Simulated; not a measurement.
# NiF4Ba2, HSE06: a self-consistent calculation at fixed positions

Program: an electronic-structure code (development build), plane waves with its own PAW datasets. The cell is a known structure type with other elements put in, then strained and with its atoms displaced. It was generated, and needn't be a real material.

## Input

Lengths are in Å, energies in eV and positions fractional. Keys for the starting density, mixing and convergence are left out.

```yaml
crystal:
  lattice:
    - [-0.011221, 3.927831, -0.137545]
    - [3.915584, -0.011221, 0.03395]
    - [1.896774, 2.182785, -6.524226]
  atoms:
    - { symbol: Ni, position: [0.001595, 0.996869, 0.003873] }
    - { symbol: F, position: [0.15707, 0.143934, 0.696948] }
    - { symbol: F, position: [0.839624, 0.83996, 0.309201] }
    - { symbol: Ba, position: [0.354554, 0.348261, 0.296773] }
    - { symbol: Ba, position: [0.659989, 0.653504, 0.70315] }
    - { symbol: F, position: [0.99724, 0.504568, 0.9988] }
    - { symbol: F, position: [0.50191, 0.004925, 0.994422] }
kpoints:
  mp_grid: { grid: [3, 3, 2], shift: [0, 0, 0] }
magnetization:
  spin_polarized: false
scf:
  occupations: { method: fermi_dirac }
hamiltonian:
  pseudopotentials: { kind: paw }
  xc: hse06
basis:
  ecutwfc: 420
```

## Result

The hybrid ran on the mesh above. Its free energy and density were then corrected to a 5×5×3 mesh, by adding the change that a PBE run showed between the two meshes.

- Free energy: -20983.2015 eV per cell, -2997.6002 eV per atom (its zero depends on the PAW datasets)
- Valence electrons: 66
- k-points at the start of the run: 10
- Spin: not polarised

Electrons near each atom are the smooth valence density's integral over a sphere (radii in Å: Ni 1.38, F 0.96, Ba 1.40). The spheres may overlap, only waves up to 11 Å⁻¹ are summed, and the values aren't ionic charges.

| Atom | Electrons |
|---|---|
| Ni 1 | 18.42 |
| F 2 | 6.78 |
| F 3 | 6.78 |
| Ba 4 | 7.46 |
| Ba 5 | 7.46 |
| F 6 | 6.81 |
| F 7 | 6.81 |

Long-wave Fourier components of the smooth valence density, as its integral over the cell times exp(-iG·r), in electrons:

| h k l | d, Å | Re | Im |
|---|---|---|---|
| 0 0 1 | 6.460 | 21.1 | -0.03 |
| 1 0 1 | 3.826 | 16.3 | -0.29 |
| 0 1 0 | 3.765 | 16.5 | 0.67 |
| 0 1 1 | 3.729 | 15.9 | 0.32 |
| 1 0 0 | 3.681 | 16.0 | 0.34 |
| 0 0 2 | 3.230 | 10.3 | 0.12 |
| 1 0 2 | 3.005 | 9.62 | -0.94 |
| 0 1 -1 | 2.922 | 9.30 | -0.34 |
| 0 1 2 | 2.873 | 8.92 | -0.27 |
| 1 0 -1 | 2.804 | 8.62 | -0.07 |
| 1 -1 0 | 2.777 | 19.1 | -1.39 |
| 1 1 1 | 2.764 | 19.0 | 0.02 |
| 1 -1 1 | 2.610 | -1.84 | -0.98 |
| 1 1 2 | 2.576 | -1.65 | -0.66 |

This state isn't known to be the ground state.
